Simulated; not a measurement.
# K3H16B4, r2SCAN: a self-consistent calculation at fixed positions

Program: an electronic-structure code (development build), plane waves with its own PAW datasets. The cell is a crystal's, with a point defect. It was generated, and needn't be a real material.

## Input

Lengths are in Å, energies in eV and positions fractional. Keys for the starting density, mixing and convergence are left out.

```yaml
crystal:
  lattice:
    - [9.453416, 0.222491, -0.160632]
    - [0.111246, 4.527825, -0.026105]
    - [-0.112676, -0.036623, 6.503612]
  atoms:
    - { symbol: K, position: [0.380478, 0.280918, 0.24527] }
    - { symbol: K, position: [0.871605, 0.239864, 0.238256] }
    - { symbol: K, position: [0.620095, 0.737401, 0.75858] }
    - { symbol: H, position: [0.12322, 0.544695, 0.161378] }
    - { symbol: H, position: [0.631732, 0.54107, 0.147462] }
    - { symbol: H, position: [0.488885, 0.230439, 0.671759] }
    - { symbol: H, position: [0.972816, 0.229573, 0.644277] }
    - { symbol: H, position: [0.135901, 0.968353, 0.131233] }
    - { symbol: H, position: [0.634642, 0.959293, 0.144] }
    - { symbol: H, position: [0.267779, 0.257674, 0.651145] }
    - { symbol: H, position: [0.778245, 0.203442, 0.646649] }
    - { symbol: H, position: [0.374497, 0.479883, 0.841722] }
    - { symbol: H, position: [0.872139, 0.485475, 0.841584] }
    - { symbol: H, position: [0.216806, 0.775969, 0.352423] }
    - { symbol: H, position: [0.725652, 0.73922, 0.372483] }
    - { symbol: H, position: [0.37344, 0.041154, 0.837296] }
    - { symbol: H, position: [0.885421, 0.022338, 0.842358] }
    - { symbol: H, position: [0.031162, 0.755801, 0.330737] }
    - { symbol: H, position: [0.51739, 0.744224, 0.35047] }
    - { symbol: B, position: [0.374129, 0.21143, 0.747761] }
    - { symbol: B, position: [0.876686, 0.260664, 0.749887] }
    - { symbol: B, position: [0.131612, 0.721613, 0.277323] }
    - { symbol: B, position: [0.617442, 0.735636, 0.256291] }
kpoints:
  mp_grid: { grid: [2, 4, 3], shift: [0.0, 0.5, 0.0] }
magnetization:
  spin_polarized: false
scf:
  occupations: { method: fermi_dirac }
  lower_state_search: "off"
hamiltonian:
  pseudopotentials: { kind: paw }
  xc: r2scan
basis:
  ecutwfc: 500
```

## Result

- Free energy: -5510.0434 eV per cell, -239.5671 eV per atom (its zero depends on the PAW datasets)
- Energy extrapolated to zero smearing: -5509.9411 eV per cell
- Valence electrons: 55
- k-points at the start of the run: 12
- Spin: not polarised

Electrons near each atom are the smooth valence density's integral over a sphere (radii in Å: K 1.40, H 0.66, B 1.15). The spheres may overlap, only waves up to 11 Å⁻¹ are summed, and the values aren't ionic charges.

| Atom | Electrons |
|---|---|
| K 1 | 7.82 |
| K 2 | 7.82 |
| K 3 | 7.83 |
| H 4 | 0.87 |
| H 5 | 0.86 |
| H 6 | 0.79 |
| H 7 | 0.81 |
| H 8 | 0.58 |
| H 9 | 0.75 |
| H 10 | 0.78 |
| H 11 | 0.81 |
| H 12 | 0.67 |
| H 13 | 0.81 |
| H 14 | 0.99 |
| H 15 | 0.76 |
| H 16 | 1.00 |
| H 17 | 0.73 |
| H 18 | 0.95 |
| H 19 | 0.84 |
| B 20 | 3.75 |
| B 21 | 3.69 |
| B 22 | 3.97 |
| B 23 | 3.68 |

Long-wave Fourier components of the smooth valence density, as its integral over the cell times exp(-iG·r), in electrons:

| h k l | d, Å | Re | Im |
|---|---|---|---|
| 1 0 0 | 9.441 | -6.25 | 5.78 |
| 0 0 1 | 6.500 | 0.52 | -7.16 |
| 1 0 -1 | 5.441 | 4.44 | 5.39 |
| 1 0 1 | 5.271 | -5.04 | -4.09 |
| 2 0 0 | 4.721 | 0.49 | 6.46 |
| 0 1 0 | 4.524 | -1.12 | -6.11 |
| 1 1 0 | 4.158 | -2.76 | -4.09 |
| 1 -1 0 | 4.006 | 4.88 | 4.94 |
| 2 0 -1 | 3.883 | -3.44 | 0.23 |
| 2 0 1 | 3.760 | 3.67 | 0.96 |
| 0 1 -1 | 3.731 | 3.81 | -2.11 |
| 0 1 1 | 3.696 | -4.17 | 0.94 |
| 1 1 -1 | 3.542 | -6.06 | 4.91 |
| 1 1 1 | 3.465 | 5.53 | -5.79 |

This state isn't known to be the ground state.
